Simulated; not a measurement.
# Zn2V4O8, PBE +U: a self-consistent calculation at fixed positions

Program: an electronic-structure code (development build), plane waves with its own PAW datasets. The cell matches entry 9012331 of the Crystallography Open Database, at 0.990 times its volume per atom.

## Input

Lengths are in Å, energies in eV and positions fractional. Keys for the starting density, mixing and convergence are left out.

```yaml
crystal:
  lattice:
    - [0.0, 4.18994766, 4.18994766]
    - [4.18994766, 0.0, 4.18994766]
    - [4.18994766, 4.18994766, 0.0]
  atoms:
    - { symbol: Zn, position: [0.0, 0.0, 0.0] }
    - { symbol: Zn, position: [0.25, 0.25, 0.25] }
    - { symbol: V, position: [0.625, 0.625, 0.625], spin: 2.0 }
    - { symbol: V, position: [0.125, 0.625, 0.625], spin: 2.0 }
    - { symbol: V, position: [0.625, 0.625, 0.125], spin: -2.0 }
    - { symbol: V, position: [0.625, 0.125, 0.625], spin: -2.0 }
    - { symbol: O, position: [0.385, 0.385, 0.385] }
    - { symbol: O, position: [0.405, 0.865, 0.865] }
    - { symbol: O, position: [0.385, 0.385, 0.845] }
    - { symbol: O, position: [0.865, 0.405, 0.865] }
    - { symbol: O, position: [0.845, 0.385, 0.385] }
    - { symbol: O, position: [0.865, 0.865, 0.865] }
    - { symbol: O, position: [0.385, 0.845, 0.385] }
    - { symbol: O, position: [0.865, 0.865, 0.405] }
kpoints:
  mp_grid: { grid: [4, 4, 4], shift: [0.0, 0.0, 0.0] }
magnetization:
  spin_polarized: true
scf:
  occupations: { method: fermi_dirac }
hamiltonian:
  pseudopotentials: { kind: paw }
  xc: pbe
  hubbard:
    projectors: all-electron-ortho-atomic
    sites: [{ species: V, l: d, u_eff: 4.97 }]
basis:
  ecutwfc: 420
```

## Result

- Free energy: -22823.9022 eV per cell, -1630.2787 eV per atom (its zero depends on the PAW datasets)
- Energy extrapolated to zero smearing: -22823.9022 eV per cell
- Valence electrons: 124
- k-points at the start of the run: 36 (the crystal's symmetry wasn't imposed)
- Spin: collinear
- Total spin moment of the cell: about 0.0 μB

Electrons near each atom are the smooth valence density's integral over a sphere (radii in Å: Zn 1.40, V 1.40, O 0.95). The spheres may overlap, only waves up to 11 Å⁻¹ are summed, and the values aren't ionic charges. The spin moments are the program's own, from other spheres that don't overlap.

| Atom | Electrons | Spin moment, μB |
|---|---|---|
| Zn 1 | 11.82 | 0.00 |
| Zn 2 | 11.82 | 0.00 |
| V 3 | 12.78 | 1.54 |
| V 4 | 12.79 | 1.55 |
| V 5 | 12.78 | -1.54 |
| V 6 | 12.79 | -1.55 |
| O 7 | 5.80 | 0.02 |
| O 8 | 5.80 | -0.01 |
| O 9 | 5.80 | -0.02 |
| O 10 | 5.80 | 0.01 |
| O 11 | 5.80 | -0.01 |
| O 12 | 5.80 | 0.02 |
| O 13 | 5.80 | 0.01 |
| O 14 | 5.80 | -0.02 |

Long-wave Fourier components of the smooth valence density, as its integral over the cell times exp(-iG·r), in electrons:

| h k l | d, Å | Re | Im |
|---|---|---|---|
| 0 0 1 | 4.838 | -7.63 | 7.63 |
| 0 1 0 | 4.838 | -7.64 | 7.64 |
| 1 0 0 | 4.838 | -7.64 | 7.64 |
| 1 1 1 | 4.838 | -7.63 | -7.63 |
| 0 1 -1 | 2.963 | 17.3 | 0.00 |
| 1 0 -1 | 2.963 | 17.3 | 0.00 |
| 1 1 2 | 2.963 | 17.4 | 0.00 |
| 1 2 1 | 2.963 | 17.3 | 0.00 |
| 1 -1 0 | 2.963 | 17.4 | 0.00 |
| 2 1 1 | 2.963 | 17.3 | 0.00 |
| 0 1 2 | 2.527 | 17.1 | 17.1 |
| 0 2 1 | 2.527 | 17.1 | 17.1 |
| 1 0 2 | 2.527 | 17.1 | 17.1 |
| 1 1 -1 | 2.527 | 17.1 | -17.1 |

This state isn't known to be the ground state.
